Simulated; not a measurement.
# Np4S4O4, PBE: a self-consistent calculation at fixed positions

Program: an electronic-structure code (development build), plane waves with its own PAW datasets. The cell matches entry 1563679 of the Crystallography Open Database, at 1.036 times its volume per atom.

## Input

Lengths are in Å, energies in eV and positions fractional. Keys for the starting density, mixing and convergence are left out.

```yaml
crystal:
  lattice:
    - [7.7070607, 0.0, 0.0]
    - [0.0, 3.85353035, 0.0]
    - [0.0, 0.0, 6.72718669]
  symmetry: { detect: false, time_reversal: true }
  atoms:
    - { symbol: Np, position: [0.125, 0.25, 0.20055], spin: 3.0 }
    - { symbol: Np, position: [0.625, 0.25, 0.20055], spin: 3.0 }
    - { symbol: Np, position: [0.375, 0.75, 0.79945], spin: 3.0 }
    - { symbol: Np, position: [0.875, 0.75, 0.79945], spin: 3.0 }
    - { symbol: S, position: [0.125, 0.25, 0.635] }
    - { symbol: S, position: [0.625, 0.25, 0.635] }
    - { symbol: S, position: [0.375, 0.75, 0.365] }
    - { symbol: S, position: [0.875, 0.75, 0.365] }
    - { symbol: O, position: [0.375, 0.25, 0.0] }
    - { symbol: O, position: [0.875, 0.25, 0.0] }
    - { symbol: O, position: [0.125, 0.75, 0.0] }
    - { symbol: O, position: [0.625, 0.75, 0.0] }
kpoints:
  mp_grid: { grid: [3, 5, 3], shift: [0.5, 0.5, 0.5] }
magnetization:
  spin_polarized: true
scf:
  occupations: { method: cold, width: 0.0521 }
  lower_state_search: "off"
hamiltonian:
  pseudopotentials: { kind: paw }
  xc: pbe
basis:
  ecutwfc: 420
```

## Result

- Free energy: -64153.9151 eV per cell, -5346.1596 eV per atom (its zero depends on the PAW datasets)
- Energy extrapolated to zero smearing: -64153.9147 eV per cell
- Valence electrons: 108
- k-points at the start of the run: 23
- Spin: collinear
- Total spin moment of the cell: about 12.0 μB

Electrons near each atom are the smooth valence density's integral over a sphere (radii in Å: Np 1.40, S 1.32, O 0.95). The spheres may overlap, only waves up to 11 Å⁻¹ are summed, and the values aren't ionic charges. The spin moments are the program's own, from other spheres that don't overlap.

| Atom | Electrons | Spin moment, μB |
|---|---|---|
| Np 1 | 12.02 | 2.76 |
| Np 2 | 12.02 | 2.76 |
| Np 3 | 12.02 | 2.76 |
| Np 4 | 12.02 | 2.76 |
| S 5 | 5.36 | -0.14 |
| S 6 | 5.36 | -0.14 |
| S 7 | 5.36 | -0.14 |
| S 8 | 5.36 | -0.14 |
| O 9 | 5.71 | -0.09 |
| O 10 | 5.71 | -0.09 |
| O 11 | 5.71 | -0.09 |
| O 12 | 5.71 | -0.09 |

Long-wave Fourier components of the smooth valence density, as the integral over the cell of the density times exp(-iG·r), in electrons:

| h k l | d, Å | Re | Im |
|---|---|---|---|
| 0 0 1 | 6.727 | 24.1 | 0.00 |
| 0 0 2 | 3.364 | -7.06 | 0.00 |
| 0 1 1 | 3.344 | -19.0 | 0.00 |
| 0 1 -1 | 3.344 | 19.0 | 0.00 |
| 2 0 1 | 3.344 | -19.0 | 0.00 |
| 2 0 -1 | 3.344 | 19.0 | 0.00 |
| 2 1 0 | 2.725 | -14.6 | 0.00 |
| 2 -1 0 | 2.725 | 14.6 | 0.00 |
| 0 1 2 | 2.534 | -18.8 | 0.00 |
| 0 1 -2 | 2.534 | 18.8 | 0.00 |
| 2 0 2 | 2.534 | -18.8 | 0.00 |
| 2 0 -2 | 2.534 | 18.8 | 0.00 |
| 2 1 1 | 2.526 | 14.7 | 0.01 |
| 2 1 -1 | 2.526 | 14.7 | -0.01 |

This state isn't known to be the ground state. An open f shell has many self-consistent states, and a run often ends in a higher one.
